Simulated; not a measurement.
# H2S2, r2SCAN: a self-consistent calculation at fixed positions

Program: an electronic-structure code (development build), plane waves with its own PAW datasets. The cell is a known structure type with other elements put in, then strained and with its atoms displaced. It was generated, and needn't be a real material.

## Input

Lengths are in Å, energies in eV and positions fractional. Keys for the starting density, mixing and convergence are left out.

```yaml
crystal:
  lattice:
    - [3.212014, 0.015212, 0.017804]
    - [-1.592832, 2.880508, -0.064056]
    - [0.029712, -0.106279, 5.486583]
  atoms:
    - { symbol: H, position: [0.990762, 0.992241, 0.992203] }
    - { symbol: H, position: [0.99207, 0.003884, 0.490814] }
    - { symbol: S, position: [0.364864, 0.66724, 0.245401] }
    - { symbol: S, position: [0.663008, 0.3514, 0.749621] }
kpoints:
  mp_grid: { grid: [6, 6, 4], shift: [0.0, 0.5, 0.5] }
magnetization:
  spin_polarized: false
scf:
  occupations: { method: fermi_dirac }
  lower_state_search: "off"
hamiltonian:
  pseudopotentials: { kind: paw }
  xc: r2scan
basis:
  ecutwfc: 500
```

## Result

- Free energy: -1837.6866 eV per cell, -459.4216 eV per atom (its zero depends on the PAW datasets)
- Energy extrapolated to zero smearing: -1837.6319 eV per cell
- Valence electrons: 14
- k-points at the start of the run: 72
- Spin: not polarised

Electrons near each atom are the smooth valence density's integral over a sphere (radii in Å: H 0.66, S 1.32). The spheres may overlap, only waves up to 11 Å⁻¹ are summed, and the values aren't ionic charges.

| Atom | Electrons |
|---|---|
| H 1 | 0.41 |
| H 2 | 0.41 |
| S 3 | 4.86 |
| S 4 | 4.86 |

Long-wave Fourier components of the smooth valence density, as its integral over the cell times exp(-iG·r), in electrons:

| h k l | d, Å | Re | Im |
|---|---|---|---|
| 0 0 1 | 5.483 | 0.12 | -0.01 |
| 0 1 0 | 2.886 | -1.51 | 0.17 |
| 1 0 0 | 2.818 | -1.63 | 0.30 |
| 1 -1 0 | 2.795 | -0.54 | 0.09 |
| 0 0 2 | 2.742 | -3.22 | -0.02 |
| 0 1 -1 | 2.596 | -3.09 | 0.27 |
| 1 -1 1 | 2.519 | 3.18 | -0.08 |
| 1 0 -1 | 2.516 | 2.70 | -0.28 |
| 0 1 1 | 2.514 | 2.85 | -0.10 |
| 1 0 1 | 2.497 | -2.72 | 0.20 |
| 1 -1 -1 | 2.462 | -3.05 | 0.11 |
| 0 1 -2 | 2.027 | 1.42 | -0.13 |
| 1 -1 2 | 1.986 | 1.11 | 0.10 |
| 1 0 -2 | 1.974 | 1.41 | -0.12 |

This state isn't known to be the ground state.
